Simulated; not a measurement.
# Ba2ZnClO2, HSE06: a self-consistent calculation at fixed positions

Program: an electronic-structure code (development build), plane waves with its own PAW datasets. The cell is a known structure type with other elements put in, then strained and with its atoms displaced. It was generated, and needn't be a real material.

## Input

Lengths are in Å, energies in eV and positions fractional. Keys for the starting density, mixing and convergence are left out.

```yaml
crystal:
  lattice:
    - [2.19428, 3.707159, -0.024545]
    - [-2.060134, 3.629709, -0.071628]
    - [0.06044, -2.569635, 9.574092]
  atoms:
    - { symbol: Ba, position: [0.253586, 0.248163, 0.766496] }
    - { symbol: Ba, position: [0.735617, 0.749528, 0.240189] }
    - { symbol: Zn, position: [0.472282, 0.50428, 0.497994] }
    - { symbol: Cl, position: [0.028737, 0.97802, 0.99632] }
    - { symbol: O, position: [0.43873, 0.44368, 0.309789] }
    - { symbol: O, position: [0.556941, 0.561996, 0.692425] }
kpoints:
  mp_grid: { grid: [3, 4, 1], shift: [0, 0, 0] }
magnetization:
  spin_polarized: false
scf:
  occupations: { method: fermi_dirac, width: 0.011 }
hamiltonian:
  pseudopotentials: { kind: paw }
  xc: hse06
basis:
  ecutwfc: 420
```

## Result

The hybrid ran on the mesh above. Its free energy and density were then corrected to a 5×5×2 mesh, by adding the change that a PBE run showed between the two meshes.

- Free energy: -17449.4920 eV per cell, -2908.2487 eV per atom (its zero depends on the PAW datasets)
- Valence electrons: 51
- k-points at the start of the run: 7
- Spin: not polarised

Electrons near each atom are the smooth valence density's integral over a sphere (radii in Å: Ba 1.40, Zn 1.40, Cl 1.28, O 0.95). The spheres may overlap, only waves up to 11 Å⁻¹ are summed, and the values aren't ionic charges.

| Atom | Electrons |
|---|---|
| Ba 1 | 7.41 |
| Ba 2 | 7.41 |
| Zn 3 | 11.85 |
| Cl 4 | 6.26 |
| O 5 | 5.73 |
| O 6 | 5.70 |

Long-wave Fourier components of the smooth valence density, as its integral over the cell times exp(-iG·r), in electrons:

| h k l | d, Å | Re | Im |
|---|---|---|---|
| 0 0 1 | 9.538 | -7.71 | 0.03 |
| 0 0 2 | 4.769 | -4.91 | 1.13 |
| 1 0 0 | 3.710 | -14.8 | -2.59 |
| 1 1 -1 | 3.648 | -14.1 | -1.58 |
| 1 0 -1 | 3.611 | 11.0 | 0.20 |
| 0 1 0 | 3.577 | -14.2 | 1.03 |
| 0 1 -1 | 3.537 | 11.3 | -0.18 |
| 1 1 0 | 3.528 | 11.8 | 0.76 |
| 1 0 1 | 3.322 | 20.8 | 1.10 |
| 1 1 -2 | 3.298 | 19.9 | 1.37 |
| 0 1 1 | 3.188 | 20.1 | 0.40 |
| 0 0 3 | 3.179 | 1.80 | -0.12 |
| 1 0 -2 | 3.120 | -1.33 | -2.07 |
| 0 1 -2 | 3.106 | -1.81 | 0.72 |

This state isn't known to be the ground state.
